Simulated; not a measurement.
# HSnGeLi, PBE: a self-consistent calculation at fixed positions

Program: an electronic-structure code (development build), plane waves with its own PAW datasets. The cell is a known structure type with other elements put in, at an estimated volume. It was generated, and needn't be a real material.

## Input

Lengths are in Å, energies in eV and positions fractional. Keys for the starting density, mixing and convergence are left out.

```yaml
crystal:
  lattice:
    - [2.017096, 3.493709, 0.0]
    - [-2.017096, 3.493709, 0.0]
    - [0.0, 0.0, 4.570252]
  atoms:
    - { symbol: H, position: [0.6667, 0.6666, 0.964] }
    - { symbol: Sn, position: [0.3333, 0.3334, 0.4465] }
    - { symbol: Ge, position: [0.6667, 0.6666, 0.6164] }
    - { symbol: Li, position: [0.0, 0.0, 0.0] }
kpoints:
  mp_grid: { grid: [5, 5, 4], shift: [0.0, 0.0, 0.0] }
magnetization:
  spin_polarized: false
scf:
  occupations: { method: fermi_dirac }
  lower_state_search: "off"
hamiltonian:
  pseudopotentials: { kind: paw }
  xc: pbe
basis:
  ecutwfc: 420
```

## Result

- Free energy: -10538.9361 eV per cell, -2634.7340 eV per atom (its zero depends on the PAW datasets)
- Energy extrapolated to zero smearing: -10538.9316 eV per cell
- Valence electrons: 32
- k-points at the start of the run: 33
- Spin: not polarised

Electrons near each atom are the smooth valence density's integral over a sphere (radii in Å: H 0.66, Sn 1.40, Ge 1.40, Li 1.40). The spheres may overlap, only waves up to 11 Å⁻¹ are summed, and the values aren't ionic charges.

| Atom | Electrons |
|---|---|
| H 1 | 0.68 |
| Sn 2 | 12.60 |
| Ge 3 | 13.48 |
| Li 4 | 2.49 |

Long-wave Fourier components of the smooth valence density, as its integral over the cell times exp(-iG·r), in electrons:

| h k l | d, Å | Re | Im |
|---|---|---|---|
| 0 0 1 | 4.570 | -15.7 | 4.39 |
| 0 1 0 | 3.494 | -8.37 | 1.72 |
| 1 0 0 | 3.494 | -8.36 | 1.72 |
| 1 1 0 | 3.494 | -8.36 | -1.72 |
| 0 1 1 | 2.776 | 0.74 | -1.12 |
| 0 1 -1 | 2.776 | 16.1 | 2.66 |
| 1 0 1 | 2.776 | 0.73 | -1.12 |
| 1 0 -1 | 2.776 | 16.1 | 2.66 |
| 1 1 1 | 2.776 | 16.1 | -2.66 |
| 1 1 -1 | 2.776 | 0.73 | 1.12 |
| 0 0 2 | 2.285 | 7.83 | -4.05 |
| 1 2 0 | 2.017 | 14.5 | 0.00 |
| 1 -1 0 | 2.017 | 14.5 | 0.00 |
| 2 1 0 | 2.017 | 14.5 | 0.00 |

This state isn't known to be the ground state.
